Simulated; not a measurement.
# Ho4Au4Ge4, PBE: a self-consistent calculation at fixed positions

Program: an electronic-structure code (development build), plane waves with its own PAW datasets. The cell is a slab in vacuum. It was generated, and needn't be a real material.

## Input

Lengths are in Å, energies in eV and positions fractional. Keys for the starting density, mixing and convergence are left out.

```yaml
crystal:
  lattice:
    - [7.915767, 0.0, 0.0]
    - [0.070569, 4.327246, 0.0]
    - [0.0, 0.0, 15.640005]
  atoms:
    - { symbol: Ho, position: [0.000944, 0.914268, 0.043179] }
    - { symbol: Ho, position: [0.023934, 0.426621, 0.281036] }
    - { symbol: Ho, position: [0.517827, 0.916886, 0.042079] }
    - { symbol: Ho, position: [0.517167, 0.417709, 0.285013] }
    - { symbol: Au, position: [0.25422, 0.956117, 0.207176] }
    - { symbol: Au, position: [0.255155, 0.441403, 0.453295] }
    - { symbol: Au, position: [0.764938, 0.387486, 0.117411] }
    - { symbol: Au, position: [0.768699, 0.932336, 0.37274] }
    - { symbol: Ge, position: [0.794456, 0.911667, 0.207777] }
    - { symbol: Ge, position: [0.781856, 0.453278, 0.445894] }
    - { symbol: Ge, position: [0.282705, 0.412794, 0.13422] }
    - { symbol: Ge, position: [0.291277, 0.950131, 0.365658] }
kpoints:
  mp_grid: { grid: [3, 4, 1], shift: [0.5, 0.5, 0.0] }
magnetization:
  spin_polarized: false
scf:
  occupations: { method: fermi_dirac }
  lower_state_search: "off"
hamiltonian:
  pseudopotentials: { kind: paw }
  xc: pbe
basis:
  ecutwfc: 420
```

## Result

- Free energy: -115048.2604 eV per cell, -9587.3550 eV per atom (its zero depends on the PAW datasets)
- Energy extrapolated to zero smearing: -115046.7974 eV per cell
- Valence electrons: 216
- k-points at the start of the run: 6
- Spin: not polarised

Electrons near each atom are the smooth valence density's integral over a sphere (radii in Å: Ho 1.40, Au 1.40, Ge 1.40). The spheres may overlap, only waves up to 11 Å⁻¹ are summed, and the values aren't ionic charges.

| Atom | Electrons |
|---|---|
| Ho 1 | 18.86 |
| Ho 2 | 18.94 |
| Ho 3 | 18.86 |
| Ho 4 | 18.90 |
| Au 5 | 18.14 |
| Au 6 | 17.77 |
| Au 7 | 17.93 |
| Au 8 | 18.00 |
| Ge 9 | 13.06 |
| Ge 10 | 12.86 |
| Ge 11 | 13.17 |
| Ge 12 | 12.98 |

Long-wave Fourier components of the smooth valence density, as its integral over the cell times exp(-iG·r), in electrons:

| h k l | d, Å | Re | Im |
|---|---|---|---|
| 0 0 1 | 15.640 | 9.60 | -139 |
| 1 0 0 | 7.915 | 2.89 | 1.06 |
| 0 0 2 | 7.820 | -5.59 | -2.13 |
| 1 0 1 | 7.062 | -0.91 | 4.07 |
| 1 0 -1 | 7.062 | 0.35 | 7.95 |
| 1 0 2 | 5.563 | -0.60 | 4.27 |
| 1 0 -2 | 5.563 | -0.74 | 7.54 |
| 0 0 3 | 5.213 | 10.3 | -37.8 |
| 1 0 3 | 4.354 | 7.44 | 11.2 |
| 1 0 -3 | 4.354 | -15.7 | 8.20 |
| 0 1 0 | 4.327 | 1.74 | -3.51 |
| 0 1 1 | 4.171 | 23.5 | 14.4 |
| 0 1 -1 | 4.171 | 38.3 | 9.65 |
| 2 0 0 | 3.957 | -33.7 | 16.0 |

This state isn't known to be the ground state.
